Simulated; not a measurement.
# PrO3Ba, LDA +U with spin-orbit coupling: a self-consistent calculation at fixed positions

Program: an electronic-structure code (development build), plane waves with its own PAW datasets. The cell is a known structure type with other elements put in, at an estimated volume. It was generated, and needn't be a real material.

## Input

Lengths are in Å, energies in eV and positions fractional. Keys for the starting density, mixing and convergence are left out.

```yaml
crystal:
  lattice:
    - [4.56769992, 0.0, 0.0]
    - [0.0, 4.56769992, 0.0]
    - [0.0, 0.0, 4.56769992]
  atoms:
    - { symbol: Pr, position: [0.0, 0.0, 0.0] }
    - { symbol: O, position: [0.5, 0.0, 0.0] }
    - { symbol: O, position: [0.0, 0.5, 0.0] }
    - { symbol: O, position: [0.0, 0.0, 0.5] }
    - { symbol: Ba, position: [0.5, 0.5, 0.5] }
kpoints:
  mp_grid: { grid: [4, 4, 4], shift: [0.5, 0.5, 0.5] }
magnetization:
  noncollinear: true
  spin_orbit: true
scf:
  occupations: { method: fermi_dirac, width: 0.0244 }
hamiltonian:
  pseudopotentials: { kind: paw_fr }
  xc: lda
  hubbard:
    projectors: all-electron-ortho-atomic
    sites: [{ species: Pr, l: f, u_eff: 2.72 }]
basis:
  ecutwfc: 420
```

## Result

- Free energy: -14213.4471 eV per cell, -2842.6894 eV per atom (its zero depends on the PAW datasets)
- Energy extrapolated to zero smearing: -14213.4401 eV per cell
- Valence electrons: 41
- k-points at the start of the run: 32 (the crystal's symmetry wasn't imposed)
- Spin: spinor wavefunctions, with every site's spin moment under 0.01 μB

Electrons near each atom are the smooth valence density's integral over a sphere (radii in Å: Pr 1.40, O 0.95, Ba 1.40). The spheres may overlap, only waves up to 11 Å⁻¹ are summed, and the values aren't ionic charges.

| Atom | Electrons |
|---|---|
| Pr 1 | 10.54 |
| O 2 | 5.57 |
| O 3 | 5.57 |
| O 4 | 5.57 |
| Ba 5 | 7.26 |

Eigenvalues of the Hubbard occupation matrices (spin and orbital together):

- Pr 1 4f: 0.01 0.01 0.04 0.04 0.04 0.04 0.08 0.08 0.11 0.11 0.14 0.14 0.62 0.62

Long-wave Fourier components of the smooth valence density, as its integral over the cell times exp(-iG·r), in electrons:

| h k l | d, Å | Re | Im |
|---|---|---|---|
| 0 0 1 | 4.568 | 8.12 | 0.00 |
| 0 1 0 | 4.568 | 8.14 | 0.00 |
| 1 0 0 | 4.568 | 8.14 | 0.00 |
| 0 1 1 | 3.230 | 5.22 | 0.00 |
| 0 1 -1 | 3.230 | 5.22 | 0.00 |
| 1 0 1 | 3.230 | 5.22 | 0.00 |
| 1 0 -1 | 3.230 | 5.22 | 0.00 |
| 1 1 0 | 3.230 | 5.22 | 0.00 |
| 1 -1 0 | 3.230 | 5.22 | 0.00 |
| 1 1 1 | 2.637 | -10.4 | 0.00 |
| 1 1 -1 | 2.637 | -10.4 | 0.00 |
| 1 -1 1 | 2.637 | -10.4 | 0.00 |
| 1 -1 -1 | 2.637 | -10.4 | 0.00 |
| 0 0 2 | 2.284 | 15.7 | 0.00 |

A later search on this cell and these settings reached a state 153 meV per atom lower, so the state above isn't the ground state. An open f shell has many self-consistent states, and a run often ends in a higher one.
